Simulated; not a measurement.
# TiSn2, a composed functional: a self-consistent calculation at fixed positions

Program: an electronic-structure code (development build), plane waves with its own PAW datasets. The cell is a known structure type with other elements put in, at an estimated volume. It was generated, and needn't be a real material.

## Input

Lengths are in Å, energies in eV and positions fractional. Keys for the starting density, mixing and convergence are left out.

```yaml
crystal:
  lattice:
    - [-2.494104, 2.691807, 0.0]
    - [2.494104, 0.0, 5.113251]
    - [2.494104, 2.691807, 0.0]
  atoms:
    - { symbol: Ti, position: [0.0, 0.0, 0.0] }
    - { symbol: Sn, position: [0.322, 0.644, 0.678] }
    - { symbol: Sn, position: [0.678, 0.356, 0.322] }
kpoints:
  mp_grid: { grid: [4, 2, 4], shift: [0, 0, 0] }
magnetization:
  spin_polarized: false
scf:
  occupations: { method: methfessel_paxton, width: 0.0984 }
hamiltonian:
  pseudopotentials: { kind: paw }
  xc: { preset: r2scan0, exx: 0.108 }
basis:
  ecutwfc: 500
```

## Result

The hybrid ran on the mesh above. Its free energy and density were then corrected to a 5×4×5 mesh, by adding the change that an r2SCAN run showed between the two meshes.

- Free energy: -14580.4803 eV per cell, -4860.1601 eV per atom (its zero depends on the PAW datasets)
- Valence electrons: 40
- k-points at the start of the run: 14
- Spin: not polarised

Electrons near each atom are the smooth valence density's integral over a sphere (radii in Å: Ti 1.40, Sn 1.40). The spheres may overlap, only waves up to 11 Å⁻¹ are summed, and the values aren't ionic charges.

| Atom | Electrons |
|---|---|
| Ti 1 | 10.47 |
| Sn 2 | 12.28 |
| Sn 3 | 12.28 |

Long-wave Fourier components of the smooth valence density, as its integral over the cell times exp(-iG·r), in electrons:

| h k l | d, Å | Re | Im |
|---|---|---|---|
| 0 1 0 | 5.113 | -4.15 | 0.00 |
| 1 0 1 | 2.692 | 21.2 | 0.00 |
| 0 2 0 | 2.557 | 2.89 | 0.00 |
| 0 1 -1 | 2.494 | 19.4 | 0.00 |
| 0 2 1 | 2.494 | 19.4 | 0.00 |
| 1 1 0 | 2.494 | 19.4 | 0.00 |
| 1 -2 0 | 2.494 | 19.4 | 0.00 |
| 1 -1 -1 | 2.494 | 19.6 | 0.00 |
| 1 1 1 | 2.382 | -2.24 | 0.00 |
| 1 -1 1 | 2.382 | -2.24 | 0.00 |
| 1 0 -1 | 2.242 | -2.01 | 0.00 |
| 1 -2 -1 | 2.242 | -2.02 | 0.00 |
| 1 2 1 | 1.854 | 2.20 | 0.00 |
| 1 -2 1 | 1.854 | 2.20 | 0.00 |

This state isn't known to be the ground state.
